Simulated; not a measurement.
# Be4Sn8, a composed functional: a self-consistent calculation at fixed positions

Program: an electronic-structure code (development build), plane waves with its own PAW datasets. The cell is a known structure type with other elements put in, at an estimated volume, with no exact symmetry. It was generated, and needn't be a real material.

## Input

Lengths are in Å, energies in eV and positions fractional. Keys for the starting density, mixing and convergence are left out.

```yaml
crystal:
  lattice:
    - [-0.06493644, 5.47169097, -0.00063822]
    - [0.08171909, -2.73693239, 9.73919337]
    - [4.64408743, 2.6794086, 0.0248203]
  atoms:
    - { symbol: Be, position: [0.117763, 0.216216, 0.99482] }
    - { symbol: Be, position: [0.858649, 0.769389, 0.004136] }
    - { symbol: Be, position: [0.110157, 0.237077, 0.515358] }
    - { symbol: Be, position: [0.407892, 0.721424, 0.50362] }
    - { symbol: Sn, position: [0.35689, 0.824609, 0.040707] }
    - { symbol: Sn, position: [0.636167, 0.184156, 0.952748] }
    - { symbol: Sn, position: [0.857491, 0.662341, 0.488536] }
    - { symbol: Sn, position: [0.677461, 0.329586, 0.542771] }
    - { symbol: Sn, position: [0.791802, 0.984888, 0.327403] }
    - { symbol: Sn, position: [0.136027, 0.999942, 0.736843] }
    - { symbol: Sn, position: [0.481583, 0.485592, 0.154114] }
    - { symbol: Sn, position: [0.063289, 0.501663, 0.855384] }
kpoints:
  mp_grid: { grid: [4, 2, 4], shift: [0.0, 0.0, 0.0] }
magnetization:
  spin_polarized: false
scf:
  occupations: { method: methfessel_paxton, width: 0.1022 }
  lower_state_search: "off"
hamiltonian:
  pseudopotentials: { kind: paw }
  xc: { exchange: { pbe: 0.16, rpbe: 0.84 }, correlation: pbe }
basis:
  ecutwfc: 420
```

## Result

- Free energy: -48619.3464 eV per cell, -4051.6122 eV per atom (its zero depends on the PAW datasets)
- Energy extrapolated to zero smearing: -48619.3464 eV per cell
- Valence electrons: 120
- k-points at the start of the run: 20
- Spin: not polarised

Electrons near each atom are the smooth valence density's integral over a sphere (radii in Å: Be 1.31, Sn 1.40). The spheres may overlap, only waves up to 11 Å⁻¹ are summed, and the values aren't ionic charges.

| Atom | Electrons |
|---|---|
| Be 1 | 1.67 |
| Be 2 | 1.68 |
| Be 3 | 1.58 |
| Be 4 | 1.58 |
| Sn 5 | 12.20 |
| Sn 6 | 12.31 |
| Sn 7 | 12.22 |
| Sn 8 | 12.25 |
| Sn 9 | 12.23 |
| Sn 10 | 12.30 |
| Sn 11 | 12.21 |
| Sn 12 | 12.22 |

Long-wave Fourier components of the smooth valence density, as its integral over the cell times exp(-iG·r), in electrons:

| h k l | d, Å | Re | Im |
|---|---|---|---|
| 0 1 0 | 9.739 | -1.54 | -0.43 |
| 0 2 0 | 4.869 | 14.2 | 3.21 |
| 0 0 1 | 4.675 | 6.47 | 3.53 |
| 1 -1 0 | 4.641 | -9.48 | -11.7 |
| 1 0 0 | 4.629 | -1.15 | 13.4 |
| 1 0 1 | 4.550 | -2.33 | -4.86 |
| 1 -1 1 | 4.539 | -1.50 | -0.76 |
| 0 1 1 | 4.232 | 9.59 | -0.41 |
| 0 1 -1 | 4.198 | -6.95 | -1.72 |
| 1 -2 0 | 3.855 | 6.06 | -0.14 |
| 1 1 0 | 3.835 | 16.0 | 7.30 |
| 1 1 1 | 3.802 | 15.5 | -6.54 |
| 1 -2 1 | 3.784 | 17.0 | 13.9 |
| 0 2 1 | 3.390 | 7.61 | 1.05 |

This state isn't known to be the ground state.
